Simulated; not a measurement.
# Ba2Rh2O6, PBE +U: a self-consistent calculation at fixed positions

Program: an electronic-structure code (development build), plane waves with its own PAW datasets. The cell is a known structure type with other elements put in, at an estimated volume. It was generated, and needn't be a real material. It carries a charge of -2 e.

## Input

Lengths are in Å, energies in eV and positions fractional. Keys for the starting density, mixing and convergence are left out.

```yaml
crystal:
  lattice:
    - [4.06699355, 0.0, 4.06699355]
    - [0.0, 4.06699355, 0.0]
    - [4.06699355, 0.0, -4.06699355]
  atoms:
    - { symbol: Ba, position: [0.0, 0.5, 0.5] }
    - { symbol: Ba, position: [0.5, 0.5, 0.0] }
    - { symbol: Rh, position: [0.0, 0.0, 0.0] }
    - { symbol: Rh, position: [0.5, 0.0, 0.5] }
    - { symbol: O, position: [0.0, 0.5, 0.0] }
    - { symbol: O, position: [0.5, 0.5, 0.5] }
    - { symbol: O, position: [0.25, 0.0, 0.25] }
    - { symbol: O, position: [0.75, 0.0, 0.75] }
    - { symbol: O, position: [0.25, 0.0, 0.75] }
    - { symbol: O, position: [0.75, 0.0, 0.25] }
kpoints:
  mp_grid: { grid: [3, 5, 3], shift: [0.5, 0.5, 0.5] }
magnetization:
  spin_polarized: false
scf:
  occupations: { method: fermi_dirac }
hamiltonian:
  pseudopotentials: { kind: paw }
  xc: pbe
  hubbard:
    projectors: all-electron-ortho-atomic
    sites:
      - { species: Rh, l: d, u_eff: 0.66 }
      - { species: O, l: p, u_eff: 0.0 }
    v: [{ species: [Rh, O], l: [d, p], v: 0.36, r_cut: 2.44 }]
total_charge: -2
basis:
  ecutwfc: 420
```

## Result

- Free energy: -28085.3289 eV per cell, -2808.5329 eV per atom (its zero depends on the PAW datasets)
- Energy extrapolated to zero smearing: -28085.2476 eV per cell
- Valence electrons: 92
- k-points at the start of the run: 9
- Spin: not polarised

Electrons near each atom are the smooth valence density's integral over a sphere (radii in Å: Ba 1.40, Rh 1.40, O 0.95). The spheres may overlap, only waves up to 11 Å⁻¹ are summed, and the values aren't ionic charges.

| Atom | Electrons |
|---|---|
| Ba 1 | 7.51 |
| Ba 2 | 7.51 |
| Rh 3 | 16.82 |
| Rh 4 | 16.82 |
| O 5 | 5.72 |
| O 6 | 5.72 |
| O 7 | 5.71 |
| O 8 | 5.71 |
| O 9 | 5.71 |
| O 10 | 5.71 |

Long-wave Fourier components of the smooth valence density, as the integral over the cell of the density times exp(-iG·r), in electrons:

| h k l | d, Å | Re | Im |
|---|---|---|---|
| 0 1 0 | 4.067 | 25.5 | 0.00 |
| 1 0 1 | 4.067 | 25.5 | 0.00 |
| 1 0 -1 | 4.067 | 25.5 | 0.00 |
| 0 0 2 | 2.876 | 18.0 | 0.00 |
| 1 1 1 | 2.876 | 18.0 | 0.00 |
| 1 1 -1 | 2.876 | 18.0 | 0.00 |
| 1 -1 1 | 2.876 | 18.0 | 0.00 |
| 1 -1 -1 | 2.876 | 18.0 | 0.00 |
| 2 0 0 | 2.876 | 18.0 | 0.00 |
| 0 1 2 | 2.348 | -9.13 | 0.00 |
| 0 1 -2 | 2.348 | -9.13 | 0.00 |
| 2 1 0 | 2.348 | -9.13 | 0.00 |
| 2 -1 0 | 2.348 | -9.13 | 0.00 |
| 0 2 0 | 2.034 | 34.2 | 0.00 |

This state isn't known to be the ground state.
